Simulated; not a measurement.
# Bi4Pd2Cl8, PBE: a self-consistent calculation at fixed positions

Program: an electronic-structure code (development build), plane waves with its own PAW datasets. The cell is a known structure type with other elements put in, then strained and with its atoms displaced. It was generated, and needn't be a real material.

## Input

Lengths are in Å, energies in eV and positions fractional. Keys for the starting density, mixing and convergence are left out.

```yaml
crystal:
  lattice:
    - [-0.012581, 0.014111, 7.178453]
    - [5.21702, -5.237186, 3.569751]
    - [5.234895, 5.242481, -3.58811]
  atoms:
    - { symbol: Bi, position: [0.312267, 0.859877, 0.475095] }
    - { symbol: Bi, position: [0.178535, 0.479547, 0.878608] }
    - { symbol: Bi, position: [0.713061, 0.100037, 0.52894] }
    - { symbol: Bi, position: [0.841841, 0.481184, 0.165539] }
    - { symbol: Pd, position: [0.215814, 0.986392, 0.980408] }
    - { symbol: Pd, position: [0.662236, 0.995723, 0.01802] }
    - { symbol: Cl, position: [0.272174, 0.113194, 0.334045] }
    - { symbol: Cl, position: [0.376965, 0.684366, 0.151899] }
    - { symbol: Cl, position: [0.066661, 0.886171, 0.67546] }
    - { symbol: Cl, position: [0.898547, 0.340247, 0.815964] }
    - { symbol: Cl, position: [0.728383, 0.684897, 0.924013] }
    - { symbol: Cl, position: [0.777277, 0.922008, 0.251951] }
    - { symbol: Cl, position: [0.556093, 0.322738, 0.100694] }
    - { symbol: Cl, position: [0.456169, 0.121452, 0.667717] }
kpoints:
  mp_grid: { grid: [3, 3, 3], shift: [0.5, 0.0, 0.0] }
magnetization:
  spin_polarized: false
scf:
  occupations: { method: fermi_dirac }
  lower_state_search: "off"
hamiltonian:
  pseudopotentials: { kind: paw }
  xc: pbe
basis:
  ecutwfc: 420
```

## Result

- Free energy: -72163.0996 eV per cell, -5154.5071 eV per atom (its zero depends on the PAW datasets)
- Energy extrapolated to zero smearing: -72162.9110 eV per cell
- Valence electrons: 152
- k-points at the start of the run: 14
- Spin: not polarised

Electrons near each atom are the smooth valence density's integral over a sphere (radii in Å: Bi 1.40, Pd 1.40, Cl 1.28). The spheres may overlap, only waves up to 11 Å⁻¹ are summed, and the values aren't ionic charges.

| Atom | Electrons |
|---|---|
| Bi 1 | 12.74 |
| Bi 2 | 12.77 |
| Bi 3 | 12.90 |
| Bi 4 | 12.71 |
| Pd 5 | 17.10 |
| Pd 6 | 17.92 |
| Cl 7 | 6.33 |
| Cl 8 | 6.22 |
| Cl 9 | 6.40 |
| Cl 10 | 6.24 |
| Cl 11 | 6.31 |
| Cl 12 | 7.08 |
| Cl 13 | 6.33 |
| Cl 14 | 6.32 |

Long-wave Fourier components of the smooth valence density, as its integral over the cell times exp(-iG·r), in electrons:

| h k l | d, Å | Re | Im |
|---|---|---|---|
| 0 0 1 | 7.409 | 31.0 | -2.66 |
| 0 1 0 | 7.402 | 34.5 | 0.34 |
| 1 0 0 | 5.936 | -6.21 | 0.98 |
| 1 0 -1 | 5.927 | -7.39 | -4.57 |
| 1 1 -1 | 5.914 | -6.06 | -2.66 |
| 1 1 0 | 5.907 | -6.45 | -3.16 |
| 0 1 -1 | 5.247 | -18.0 | 0.53 |
| 0 1 1 | 5.226 | -7.47 | 2.19 |
| 1 -1 0 | 3.934 | -27.6 | -4.73 |
| 1 0 1 | 3.930 | 13.9 | 11.5 |
| 1 -1 -1 | 3.927 | 10.9 | 3.70 |
| 1 1 -2 | 3.923 | -1.91 | 13.9 |
| 1 0 -2 | 3.923 | -38.3 | -15.1 |
| 1 1 1 | 3.918 | -23.1 | -3.97 |

This state isn't known to be the ground state.
